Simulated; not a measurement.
# Ir3Hf, ωPBEh: a self-consistent calculation at fixed positions

Program: an electronic-structure code (development build), plane waves with its own PAW datasets. The cell is strained, with displaced atoms. It was generated, and needn't be a real material.

## Input

Lengths are in Å, energies in eV and positions fractional. Keys for the starting density, mixing and convergence are left out.

```yaml
crystal:
  lattice:
    - [3.999228, 0.04069, 0.042269]
    - [0.04069, 4.00674, 0.063985]
    - [0.042269, 0.063985, 3.999421]
  atoms:
    - { symbol: Ir, position: [0.036675, 0.496541, 0.501826], spin: 1.0 }
    - { symbol: Ir, position: [0.499093, 0.942049, 0.514033], spin: 1.0 }
    - { symbol: Ir, position: [0.48139, 0.521242, 0.038678], spin: 1.0 }
    - { symbol: Hf, position: [0.061495, 0.027634, 0.023204] }
kpoints:
  mp_grid: { grid: [3, 3, 3], shift: [0, 0, 0] }
magnetization:
  spin_polarized: true
scf:
  occupations: { method: fermi_dirac }
hamiltonian:
  pseudopotentials: { kind: paw }
  xc: wpbeh
basis:
  ecutwfc: 420
```

## Result

The hybrid ran on the mesh above. Its free energy and density were then corrected to a 5×5×5 mesh, by adding the change that a PBE run showed between the two meshes.

- Free energy: -51492.4879 eV per cell, -12873.1220 eV per atom (its zero depends on the PAW datasets)
- Valence electrons: 77
- k-points at the start of the run: 14
- Spin: collinear
- Total spin moment of the cell: about 0.3 μB

Electrons near each atom are the smooth valence density's integral over a sphere (radii in Å: Ir 1.40, Hf 1.40). The spheres may overlap, only waves up to 11 Å⁻¹ are summed, and the values aren't ionic charges. The spin moments are the program's own, from other spheres that don't overlap.

| Atom | Electrons | Spin moment, μB |
|---|---|---|
| Ir 1 | 16.17 | 0.07 |
| Ir 2 | 16.18 | 0.07 |
| Ir 3 | 16.23 | 0.08 |
| Hf 4 | 24.26 | 0.01 |

Long-wave Fourier components of the smooth valence density, as its integral over the cell times exp(-iG·r), in electrons:

| h k l | d, Å | Re | Im |
|---|---|---|---|
| 0 1 0 | 4.005 | 6.86 | 2.29 |
| 1 0 0 | 3.998 | 6.13 | -12.1 |
| 0 0 1 | 3.997 | 7.33 | -4.72 |
| 0 1 1 | 2.875 | 7.50 | -4.29 |
| 1 1 0 | 2.858 | 5.60 | -10.6 |
| 1 0 1 | 2.856 | 5.30 | -5.90 |
| 1 -1 0 | 2.802 | 7.48 | 4.35 |
| 1 0 -1 | 2.798 | 7.57 | -4.35 |
| 0 1 -1 | 2.785 | 8.24 | -5.17 |
| 1 1 1 | 2.367 | 32.5 | -10.8 |
| 1 -1 -1 | 2.303 | 34.1 | -1.15 |
| 1 -1 1 | 2.286 | 33.3 | -9.70 |
| 1 1 -1 | 2.285 | 32.9 | -2.28 |
| 0 2 0 | 2.002 | 26.7 | -1.54 |

This state isn't known to be the ground state.
